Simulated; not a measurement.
# Bi6Sn4Ag2Li4, r2SCAN: a self-consistent calculation at fixed positions

Program: an electronic-structure code (development build), plane waves with its own PAW datasets. The cell is a stack of two films. It was generated, and needn't be a real material.

## Input

Lengths are in Å, energies in eV and positions fractional. Keys for the starting density, mixing and convergence are left out.

```yaml
crystal:
  lattice:
    - [4.855786, -0.022107, 0.006328]
    - [-0.021784, 4.77413, -0.042151]
    - [0.022311, -0.150817, 17.281773]
  atoms:
    - { symbol: Bi, position: [0.349589, 0.37515, 0.080198] }
    - { symbol: Bi, position: [0.338024, 0.372853, 0.372303] }
    - { symbol: Bi, position: [0.822068, 0.598838, 0.22896] }
    - { symbol: Bi, position: [0.839441, 0.596035, 0.524616] }
    - { symbol: Sn, position: [0.836457, 0.99093, 0.072735] }
    - { symbol: Sn, position: [0.840452, 0.996972, 0.375976] }
    - { symbol: Sn, position: [0.325944, 0.99264, 0.225083] }
    - { symbol: Sn, position: [0.330735, 0.004389, 0.528357] }
    - { symbol: Ag, position: [0.231645, 0.174851, 0.666404] }
    - { symbol: Ag, position: [0.726205, 0.666218, 0.857764] }
    - { symbol: Bi, position: [0.224546, 0.673573, 0.765514] }
    - { symbol: Bi, position: [0.711247, 0.17151, 0.954619] }
    - { symbol: Li, position: [0.728754, 0.172347, 0.763274] }
    - { symbol: Li, position: [0.216322, 0.659145, 0.954515] }
    - { symbol: Li, position: [0.727831, 0.671641, 0.668039] }
    - { symbol: Li, position: [0.22675, 0.177643, 0.858048] }
kpoints:
  mp_grid: { grid: [4, 4, 1], shift: [0.0, 0.0, 0.5] }
magnetization:
  spin_polarized: false
scf:
  occupations: { method: fermi_dirac, width: 0.0525 }
  lower_state_search: "off"
hamiltonian:
  pseudopotentials: { kind: paw }
  xc: r2scan
basis:
  ecutwfc: 500
```

## Result

- Free energy: -114646.7172 eV per cell, -7165.4198 eV per atom (its zero depends on the PAW datasets)
- Energy extrapolated to zero smearing: -114646.6972 eV per cell
- Valence electrons: 196
- k-points at the start of the run: 10
- Spin: not polarised

Electrons near each atom are the smooth valence density's integral over a sphere (radii in Å: Bi 1.40, Sn 1.40, Ag 1.40, Li 1.40). The spheres may overlap, only waves up to 11 Å⁻¹ are summed, and the values aren't ionic charges.

| Atom | Electrons |
|---|---|
| Bi 1 | 12.92 |
| Bi 2 | 12.82 |
| Bi 3 | 12.81 |
| Bi 4 | 12.86 |
| Sn 5 | 12.53 |
| Sn 6 | 12.15 |
| Sn 7 | 12.16 |
| Sn 8 | 12.19 |
| Ag 9 | 18.10 |
| Ag 10 | 18.11 |
| Bi 11 | 12.98 |
| Bi 12 | 13.26 |
| Li 13 | 2.50 |
| Li 14 | 2.58 |
| Li 15 | 2.65 |
| Li 16 | 2.64 |

Long-wave Fourier components of the smooth valence density, as its integral over the cell times exp(-iG·r), in electrons:

| h k l | d, Å | Re | Im |
|---|---|---|---|
| 0 0 1 | 17.280 | 2.54 | 1.41 |
| 0 0 2 | 8.640 | -2.52 | 2.80 |
| 0 0 3 | 5.760 | -3.41 | -1.54 |
| 1 0 0 | 4.856 | -1.67 | 0.02 |
| 0 1 0 | 4.773 | 8.39 | -2.44 |
| 1 0 1 | 4.678 | 1.98 | 24.4 |
| 1 0 -1 | 4.672 | -13.3 | 21.5 |
| 0 1 -1 | 4.622 | 2.93 | 7.82 |
| 0 1 1 | 4.580 | -11.9 | -6.62 |
| 0 0 4 | 4.320 | -1.61 | -7.03 |
| 1 0 2 | 4.237 | -30.0 | 16.9 |
| 1 0 -2 | 4.229 | 25.0 | 22.4 |
| 0 1 -2 | 4.210 | 21.7 | -3.36 |
| 0 1 2 | 4.147 | -5.55 | -25.6 |

This state isn't known to be the ground state.
